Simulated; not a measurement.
# Zr2S2Ge2, BLYP: a self-consistent calculation at fixed positions

Program: an electronic-structure code (development build), plane waves with its own PAW datasets. The cell matches entry 1527643 of the Crystallography Open Database, at 1.005 times its volume per atom.

## Input

Lengths are in Å, energies in eV and positions fractional. Keys for the starting density, mixing and convergence are left out.

```yaml
crystal:
  lattice:
    - [3.63175, 0.0, 0.0]
    - [0.0, 3.63175, 0.0]
    - [0.0, 0.0, 8.03171628]
  atoms:
    - { symbol: Zr, position: [0.0, 0.5, 0.276] }
    - { symbol: Zr, position: [0.5, 0.0, 0.724] }
    - { symbol: S, position: [0.0, 0.5, 0.622] }
    - { symbol: S, position: [0.5, 0.0, 0.378] }
    - { symbol: Ge, position: [0.0, 0.0, 0.0] }
    - { symbol: Ge, position: [0.5, 0.5, 0.0] }
kpoints:
  mp_grid: { grid: [5, 5, 3], shift: [0.0, 0.0, 0.0] }
magnetization:
  spin_polarized: false
scf:
  occupations: { method: cold, width: 0.0237 }
  lower_state_search: "off"
hamiltonian:
  pseudopotentials: { kind: paw }
  xc: blyp
basis:
  ecutwfc: 420
```

## Result

- Free energy: -18822.7087 eV per cell, -3137.1181 eV per atom (its zero depends on the PAW datasets)
- Energy extrapolated to zero smearing: -18822.7085 eV per cell
- Valence electrons: 64
- k-points at the start of the run: 12
- Spin: not polarised

Electrons near each atom are the smooth valence density's integral over a sphere (radii in Å: Zr 1.40, S 1.32, Ge 1.40). The spheres may overlap, only waves up to 11 Å⁻¹ are summed, and the values aren't ionic charges.

| Atom | Electrons |
|---|---|
| Zr 1 | 10.02 |
| Zr 2 | 10.02 |
| S 3 | 5.49 |
| S 4 | 5.49 |
| Ge 5 | 13.32 |
| Ge 6 | 13.32 |

Long-wave Fourier components of the smooth valence density, as its integral over the cell times exp(-iG·r), in electrons:

| h k l | d, Å | Re | Im |
|---|---|---|---|
| 0 0 1 | 8.032 | 15.1 | 0.00 |
| 0 0 2 | 4.016 | 7.85 | 0.00 |
| 0 1 1 | 3.309 | 0.00 | 8.68 |
| 0 1 -1 | 3.309 | 0.00 | -8.68 |
| 1 0 1 | 3.309 | 0.00 | -8.68 |
| 1 0 -1 | 3.309 | 0.00 | 8.68 |
| 0 1 2 | 2.694 | 0.00 | 1.14 |
| 0 1 -2 | 2.694 | 0.00 | -1.14 |
| 1 0 2 | 2.694 | 0.00 | -1.14 |
| 1 0 -2 | 2.694 | 0.00 | 1.14 |
| 0 0 3 | 2.677 | 25.5 | 0.00 |
| 1 1 0 | 2.568 | 4.09 | 0.00 |
| 1 -1 0 | 2.568 | 4.09 | 0.00 |
| 1 1 1 | 2.446 | 21.1 | 0.00 |

This state isn't known to be the ground state.
